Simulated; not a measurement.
# Cs6B2P4, a composed functional: a self-consistent calculation at fixed positions

Program: an electronic-structure code (development build), plane waves with its own PAW datasets. The cell is a slab in vacuum. It was generated, and needn't be a real material.

## Input

Lengths are in Å, energies in eV and positions fractional. Keys for the starting density, mixing and convergence are left out.

```yaml
crystal:
  lattice:
    - [9.7376, 0.0, 0.0]
    - [1.771918, -6.643432, 0.0]
    - [0.0, 0.0, 15.632663]
  atoms:
    - { symbol: Cs, position: [0.79899, 0.678291, 0.142459] }
    - { symbol: Cs, position: [0.330897, 0.362405, 0.276564] }
    - { symbol: Cs, position: [0.540491, 0.264419, 0.06386] }
    - { symbol: Cs, position: [0.080009, 0.87043, 0.314191] }
    - { symbol: Cs, position: [0.587308, 0.774288, 0.358529] }
    - { symbol: Cs, position: [0.052128, 0.162972, 0.107737] }
    - { symbol: B, position: [0.840289, 0.307388, 0.303726] }
    - { symbol: B, position: [0.286549, 0.725562, 0.121859] }
    - { symbol: P, position: [0.719807, 0.184626, 0.254424] }
    - { symbol: P, position: [0.953042, 0.424489, 0.345866] }
    - { symbol: P, position: [0.406317, 0.844749, 0.167664] }
    - { symbol: P, position: [0.175854, 0.604592, 0.065877] }
kpoints:
  mp_grid: { grid: [2, 3, 1], shift: [0.5, 0.0, 0.0] }
magnetization:
  spin_polarized: false
scf:
  occupations: { method: fermi_dirac }
  lower_state_search: "off"
hamiltonian:
  pseudopotentials: { kind: paw }
  xc:
    exchange: { pbe: { weight: 1.0, kappa: 1.263, mu: 0.1474 } }
    correlation: { pbe: { weight: 1.0, beta: 0.0377 } }
basis:
  ecutwfc: 420
```

## Result

- Free energy: -37014.3584 eV per cell, -3084.5299 eV per atom (its zero depends on the PAW datasets)
- Energy extrapolated to zero smearing: -37014.3568 eV per cell
- Valence electrons: 80
- k-points at the start of the run: 3
- Spin: not polarised

Electrons near each atom are the smooth valence density's integral over a sphere (radii in Å: Cs 1.40, B 1.15, P 1.39). The spheres may overlap, only waves up to 11 Å⁻¹ are summed, and the values aren't ionic charges.

| Atom | Electrons |
|---|---|
| Cs 1 | 6.69 |
| Cs 2 | 6.69 |
| Cs 3 | 6.69 |
| Cs 4 | 6.70 |
| Cs 5 | 6.69 |
| Cs 6 | 6.70 |
| B 7 | 3.23 |
| B 8 | 3.14 |
| P 9 | 4.64 |
| P 10 | 4.80 |
| P 11 | 4.70 |
| P 12 | 4.64 |

Long-wave Fourier components of the smooth valence density, as the integral over the cell of the density times exp(-iG·r), in electrons:

| h k l | d, Å | Re | Im |
|---|---|---|---|
| 0 0 1 | 15.633 | 14.9 | -58.4 |
| 1 0 0 | 9.409 | 1.50 | -0.91 |
| 1 0 1 | 8.061 | -0.96 | -6.66 |
| 1 0 -1 | 8.061 | -1.49 | -2.55 |
| 0 0 2 | 7.816 | -16.2 | -8.68 |
| 0 1 0 | 6.643 | -3.30 | 0.45 |
| 1 1 0 | 6.237 | 2.05 | -0.77 |
| 0 1 1 | 6.114 | -0.02 | -2.43 |
| 0 1 -1 | 6.114 | -2.26 | -5.21 |
| 1 0 2 | 6.012 | -5.62 | -0.51 |
| 1 0 -2 | 6.012 | 1.93 | -2.38 |
| 1 1 1 | 5.793 | 0.99 | 3.94 |
| 1 1 -1 | 5.793 | 5.60 | 6.51 |
| 0 0 3 | 5.211 | 9.69 | -9.99 |

This state isn't known to be the ground state.
